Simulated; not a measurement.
# LuO6, PBE: a self-consistent calculation at fixed positions

Program: an electronic-structure code (development build), plane waves with its own PAW datasets. The system is an isolated atom, molecule or cluster in a periodic box.

## Input

Lengths are in Å, energies in eV and positions fractional. Keys for the starting density, mixing and convergence are left out.

```yaml
crystal:
  lattice:
    - [14.6589, 0.0, 0.0]
    - [0.0, 14.589484, 0.0]
    - [0.0, 0.0, 14.237483]
  atoms:
    - { symbol: Lu, position: [0.521687702, 0.513402147, 0.469315073] }
    - { symbol: O, position: [0.38591032, 0.545873241, 0.42696181] }
    - { symbol: O, position: [0.604795504, 0.612253536, 0.400606673] }
    - { symbol: O, position: [0.552630063, 0.387746464, 0.397332932] }
    - { symbol: O, position: [0.426449336, 0.532722865, 0.602667068] }
    - { symbol: O, position: [0.61408968, 0.592208812, 0.581889829] }
    - { symbol: O, position: [0.571043778, 0.397081733, 0.580155637] }
kpoints:
  mp_grid: { grid: [1, 1, 1], shift: [0.0, 0.0, 0.0] }
magnetization:
  spin_polarized: false
scf:
  occupations: { method: fermi_dirac }
  lower_state_search: "off"
hamiltonian:
  pseudopotentials: { kind: paw }
  xc: pbe
basis:
  ecutwfc: 420
```

## Result

- Free energy: -18113.5901 eV per cell, -2587.6557 eV per atom (its zero depends on the PAW datasets)
- Energy extrapolated to zero smearing: -18113.1929 eV per cell
- Valence electrons: 61
- k-points at the start of the run: 1
- Spin: not polarised

Electrons near each atom are the smooth valence density's integral over a sphere (radii in Å: Lu 1.40, O 0.95). The spheres may overlap, only waves up to 11 Å⁻¹ are summed, and the values aren't ionic charges.

| Atom | Electrons |
|---|---|
| Lu 1 | 23.05 |
| O 2 | 5.24 |
| O 3 | 5.25 |
| O 4 | 5.24 |
| O 5 | 5.12 |
| O 6 | 5.12 |
| O 7 | 5.11 |

Long-wave Fourier components of the smooth valence density, as its integral over the cell times exp(-iG·r), in electrons:

| h k l | d, Å | Re | Im |
|---|---|---|---|
| 1 0 0 | 14.659 | -53.9 | 8.79 |
| 0 1 0 | 14.589 | -54.4 | 4.62 |
| 0 0 1 | 14.238 | -53.8 | -4.95 |
| 1 1 0 | 10.341 | 48.1 | -9.27 |
| 1 -1 0 | 10.341 | 48.7 | -3.43 |
| 1 0 1 | 10.213 | 48.4 | -3.00 |
| 1 0 -1 | 10.213 | 47.2 | -12.2 |
| 0 1 1 | 10.190 | 48.7 | 0.01 |
| 0 1 -1 | 10.190 | 47.8 | -8.33 |
| 1 1 1 | 8.367 | -43.6 | 4.62 |
| 1 1 -1 | 8.367 | -42.3 | 12.1 |
| 1 -1 1 | 8.367 | -43.6 | -1.25 |
| 1 -1 -1 | 8.367 | -43.2 | 6.99 |
| 2 0 0 | 7.329 | 36.3 | -15.1 |

This state isn't known to be the ground state.
